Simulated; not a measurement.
# OSe2C2H6, PBE: a self-consistent calculation at fixed positions

Program: an electronic-structure code (development build), plane waves with its own PAW datasets. The system is an isolated atom, molecule or cluster in a periodic box.

## Input

Lengths are in Å, energies in eV and positions fractional. Keys for the starting density, mixing and convergence are left out.

```yaml
crystal:
  lattice:
    - [15.791164, 0.0, 0.0]
    - [0.0, 14.507831, 0.0]
    - [0.0, 0.0, 14.098218]
  atoms:
    - { symbol: O, position: [0.39119332, 0.603075204, 0.564157039] }
    - { symbol: Se, position: [0.388576259, 0.482106175, 0.509280443] }
    - { symbol: C, position: [0.502365508, 0.444256823, 0.554533401] }
    - { symbol: Se, position: [0.583121422, 0.457918183, 0.447556376] }
    - { symbol: C, position: [0.590165761, 0.594320643, 0.453648313] }
    - { symbol: H, position: [0.345995833, 0.604555195, 0.609956289] }
    - { symbol: H, position: [0.521383085, 0.484672069, 0.612456201] }
    - { symbol: H, position: [0.501484861, 0.376601905, 0.574851725] }
    - { symbol: H, position: [0.654004167, 0.614619314, 0.466796364] }
    - { symbol: H, position: [0.571465779, 0.623398095, 0.387543799] }
    - { symbol: H, position: [0.548113236, 0.620037182, 0.510135453] }
kpoints:
  mp_grid: { grid: [1, 1, 1], shift: [0.0, 0.0, 0.0] }
magnetization:
  spin_polarized: false
scf:
  occupations: { method: gaussian, width: 0.1438 }
  lower_state_search: "off"
hamiltonian:
  pseudopotentials: { kind: paw }
  xc: pbe
basis:
  ecutwfc: 420
```

## Result

- Free energy: -12101.2628 eV per cell, -1100.1148 eV per atom (its zero depends on the PAW datasets)
- Energy extrapolated to zero smearing: -12101.2628 eV per cell
- Valence electrons: 52
- k-points at the start of the run: 1
- Spin: not polarised

Electrons near each atom are the smooth valence density's integral over a sphere (radii in Å: O 0.95, Se 1.40, C 1.06, H 0.66). The spheres may overlap, only waves up to 11 Å⁻¹ are summed, and the values aren't ionic charges.

| Atom | Electrons |
|---|---|
| O 1 | 5.76 |
| Se 2 | 15.15 |
| C 3 | 4.35 |
| Se 4 | 15.22 |
| C 5 | 4.46 |
| H 6 | 1.07 |
| H 7 | 0.92 |
| H 8 | 0.96 |
| H 9 | 0.90 |
| H 10 | 0.91 |
| H 11 | 0.85 |

Long-wave Fourier components of the smooth valence density, as its integral over the cell times exp(-iG·r), in electrons:

| h k l | d, Å | Re | Im |
|---|---|---|---|
| 1 0 0 | 15.791 | -42.4 | -2.99 |
| 0 1 0 | 14.508 | -47.0 | 0.36 |
| 0 0 1 | 14.098 | -48.4 | -0.82 |
| 1 1 0 | 10.684 | 39.8 | 3.35 |
| 1 -1 0 | 10.684 | 36.8 | 2.62 |
| 1 0 1 | 10.517 | 45.2 | 3.91 |
| 1 0 -1 | 10.517 | 33.5 | 2.32 |
| 0 1 1 | 10.111 | 42.8 | 0.90 |
| 0 1 -1 | 10.111 | 44.8 | -1.14 |
| 1 1 1 | 8.515 | -41.4 | -3.55 |
| 1 1 -1 | 8.515 | -32.5 | -3.68 |
| 1 -1 1 | 8.515 | -40.1 | -4.58 |
| 1 -1 -1 | 8.515 | -28.7 | -0.71 |
| 2 0 0 | 7.896 | 19.0 | 2.47 |

This state isn't known to be the ground state.
